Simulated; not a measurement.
# S6K2Mn, a composed functional: a self-consistent calculation at fixed positions

Program: an electronic-structure code (development build), plane waves with its own PAW datasets. The cell is a known structure type with other elements put in, then strained and with its atoms displaced. It was generated, and needn't be a real material.

## Input

Lengths are in Å, energies in eV and positions fractional. Keys for the starting density, mixing and convergence are left out.

```yaml
crystal:
  lattice:
    - [-0.009519, 4.942125, 4.805892]
    - [4.6632, 0.185626, 4.610746]
    - [4.802482, 4.886262, 0.046344]
  atoms:
    - { symbol: S, position: [0.763318, 0.290764, 0.203532] }
    - { symbol: S, position: [0.25051, 0.781078, 0.218965] }
    - { symbol: S, position: [0.229566, 0.74945, 0.774545] }
    - { symbol: S, position: [0.751353, 0.244612, 0.800364] }
    - { symbol: S, position: [0.26694, 0.218035, 0.744616] }
    - { symbol: S, position: [0.764441, 0.767662, 0.243771] }
    - { symbol: K, position: [0.262286, 0.255248, 0.256251] }
    - { symbol: K, position: [0.766358, 0.754221, 0.738903] }
    - { symbol: Mn, position: [0.987665, 0.016774, 0.0005] }
kpoints:
  mp_grid: { grid: [3, 4, 4], shift: [0.5, 0.0, 0.5] }
magnetization:
  spin_polarized: false
scf:
  occupations: { method: fermi_dirac }
  lower_state_search: "off"
hamiltonian:
  pseudopotentials: { kind: paw }
  xc: { exchange: r2scan, correlation: pbe }
basis:
  ecutwfc: 500
```

## Result

- Free energy: -12423.8943 eV per cell, -1380.4327 eV per atom (its zero depends on the PAW datasets)
- Energy extrapolated to zero smearing: -12423.6924 eV per cell
- Valence electrons: 69
- k-points at the start of the run: 24
- Spin: not polarised

Electrons near each atom are the smooth valence density's integral over a sphere (radii in Å: S 1.32, K 1.40, Mn 1.40). The spheres may overlap, only waves up to 11 Å⁻¹ are summed, and the values aren't ionic charges.

| Atom | Electrons |
|---|---|
| S 1 | 5.11 |
| S 2 | 5.07 |
| S 3 | 5.07 |
| S 4 | 5.21 |
| S 5 | 5.08 |
| S 6 | 5.12 |
| K 7 | 7.84 |
| K 8 | 7.85 |
| Mn 9 | 15.22 |

Long-wave Fourier components of the smooth valence density, as its integral over the cell times exp(-iG·r), in electrons:

| h k l | d, Å | Re | Im |
|---|---|---|---|
| 1 0 0 | 5.581 | 14.3 | 1.00 |
| 1 1 1 | 5.562 | 16.4 | -0.71 |
| 0 0 1 | 5.493 | 16.8 | -0.07 |
| 0 1 0 | 5.281 | 14.2 | -1.19 |
| 1 0 1 | 4.815 | 7.89 | 2.77 |
| 0 1 1 | 4.734 | 7.26 | -1.19 |
| 1 1 0 | 4.679 | 7.41 | 0.11 |
| 2 1 1 | 3.445 | 16.1 | -0.03 |
| 1 1 2 | 3.425 | 16.6 | -0.26 |
| 1 0 -1 | 3.384 | 16.0 | 1.18 |
| 1 -1 0 | 3.329 | 15.6 | -0.85 |
| 1 2 1 | 3.275 | 15.7 | -3.48 |
| 0 1 -1 | 3.272 | 15.6 | -2.61 |
| 2 1 2 | 2.948 | 8.61 | 1.00 |

This state isn't known to be the ground state.
